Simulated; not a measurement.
# K2H, PBE: a self-consistent calculation at fixed positions

Program: an electronic-structure code (development build), plane waves with its own PAW datasets. The cell is a known structure type with other elements put in, then strained and with its atoms displaced. It was generated, and needn't be a real material.

## Input

Lengths are in Å, energies in eV and positions fractional. Keys for the starting density, mixing and convergence are left out.

```yaml
crystal:
  lattice:
    - [2.983579, 2.075366, 0.010392]
    - [2.982379, -2.073582, 0.032517]
    - [0.529097, 0.032913, -5.924197]
  atoms:
    - { symbol: K, position: [0.979132, 0.999732, 0.004585] }
    - { symbol: K, position: [0.543296, 0.465374, 0.528429] }
    - { symbol: H, position: [0.697602, 0.730134, 0.757403] }
kpoints:
  mp_grid: { grid: [5, 5, 3], shift: [0.5, 0.5, 0.5] }
magnetization:
  spin_polarized: false
scf:
  occupations: { method: fermi_dirac }
  lower_state_search: "off"
hamiltonian:
  pseudopotentials: { kind: paw }
  xc: pbe
basis:
  ecutwfc: 420
```

## Result

- Free energy: -3090.2743 eV per cell, -1030.0914 eV per atom (its zero depends on the PAW datasets)
- Energy extrapolated to zero smearing: -3090.2630 eV per cell
- Valence electrons: 19
- k-points at the start of the run: 38
- Spin: not polarised

Electrons near each atom are the smooth valence density's integral over a sphere (radii in Å: K 1.40, H 0.66). The spheres may overlap, only waves up to 11 Å⁻¹ are summed, and the values aren't ionic charges.

| Atom | Electrons |
|---|---|
| K 1 | 7.90 |
| K 2 | 7.97 |
| H 3 | 0.68 |

Long-wave Fourier components of the smooth valence density, as its integral over the cell times exp(-iG·r), in electrons:

| h k l | d, Å | Re | Im |
|---|---|---|---|
| 0 0 1 | 5.928 | 0.16 | 2.07 |
| 0 1 0 | 3.403 | 0.03 | -0.25 |
| 1 0 0 | 3.402 | -0.16 | 3.13 |
| 1 0 1 | 3.024 | 8.74 | -1.91 |
| 0 1 1 | 3.001 | 9.18 | 0.04 |
| 1 1 0 | 2.973 | 9.14 | 0.04 |
| 0 0 2 | 2.964 | 8.74 | -1.89 |
| 0 1 -1 | 2.904 | 10.3 | 2.19 |
| 1 0 -1 | 2.882 | 10.5 | 0.64 |
| 1 1 1 | 2.749 | 0.39 | 0.74 |
| 1 1 -1 | 2.575 | -0.36 | 0.73 |
| 1 0 2 | 2.299 | 0.83 | 1.85 |
| 0 1 2 | 2.278 | 0.02 | -0.34 |
| 0 1 -2 | 2.194 | 0.68 | -2.26 |

This state isn't known to be the ground state.
